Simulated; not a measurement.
# Cd2Cl2O2H2, PBE: a self-consistent calculation at fixed positions

Program: an electronic-structure code (development build), plane waves with its own PAW datasets. The cell is strained, with displaced atoms. It was generated, and needn't be a real material.

## Input

Lengths are in Å, energies in eV and positions fractional. Keys for the starting density, mixing and convergence are left out.

```yaml
crystal:
  lattice:
    - [1.931289, 3.32053, 0.006172]
    - [-1.845705, 3.271118, 0.016618]
    - [-0.02931, 0.036921, 10.444483]
  atoms:
    - { symbol: Cd, position: [0.339517, 0.334966, 0.000776] }
    - { symbol: Cd, position: [0.67963, 0.65372, 0.499999] }
    - { symbol: Cl, position: [0.329863, 0.340779, 0.342633] }
    - { symbol: Cl, position: [0.66243, 0.673164, 0.834834] }
    - { symbol: O, position: [0.001748, 0.99165, 0.101081] }
    - { symbol: O, position: [0.001988, 0.984918, 0.597147] }
    - { symbol: H, position: [0.006124, 0.999752, 0.998754] }
    - { symbol: H, position: [0.005994, 0.992583, 0.496202] }
kpoints:
  mp_grid: { grid: [5, 6, 2], shift: [0.0, 0.0, 0.5] }
magnetization:
  spin_polarized: false
scf:
  occupations: { method: gaussian, width: 0.1136 }
  lower_state_search: "off"
hamiltonian:
  pseudopotentials: { kind: paw }
  xc: pbe
basis:
  ecutwfc: 420
```

## Result

- Free energy: -19835.5580 eV per cell, -2479.4448 eV per atom (its zero depends on the PAW datasets)
- Energy extrapolated to zero smearing: -19835.5580 eV per cell
- Valence electrons: 68
- k-points at the start of the run: 30
- Spin: not polarised

Electrons near each atom are the smooth valence density's integral over a sphere (radii in Å: Cd 1.40, Cl 1.28, O 0.95, H 0.66). The spheres may overlap, only waves up to 11 Å⁻¹ are summed, and the values aren't ionic charges.

| Atom | Electrons |
|---|---|
| Cd 1 | 18.54 |
| Cd 2 | 18.57 |
| Cl 3 | 6.17 |
| Cl 4 | 6.15 |
| O 5 | 5.63 |
| O 6 | 5.65 |
| H 7 | 0.89 |
| H 8 | 0.91 |

Long-wave Fourier components of the smooth valence density, as its integral over the cell times exp(-iG·r), in electrons:

| h k l | d, Å | Re | Im |
|---|---|---|---|
| 0 0 1 | 10.444 | -0.37 | -0.05 |
| 0 0 2 | 5.222 | 34.3 | -0.56 |
| 0 0 3 | 3.481 | -0.43 | -0.74 |
| 1 0 0 | 3.314 | -7.06 | 0.57 |
| 1 1 0 | 3.295 | -6.94 | 0.98 |
| 0 1 0 | 3.240 | -8.60 | 0.34 |
| 1 0 -1 | 3.160 | 3.97 | -20.5 |
| 1 0 1 | 3.157 | -7.04 | -21.0 |
| 1 1 1 | 3.149 | 5.96 | 20.4 |
| 1 1 -1 | 3.136 | -4.84 | 20.8 |
| 0 1 1 | 3.102 | -4.49 | -19.8 |
| 0 1 -1 | 3.087 | 6.43 | -20.0 |
| 1 0 -2 | 2.800 | -7.20 | 11.3 |
| 1 0 2 | 2.796 | -7.22 | -10.4 |

This state isn't known to be the ground state.
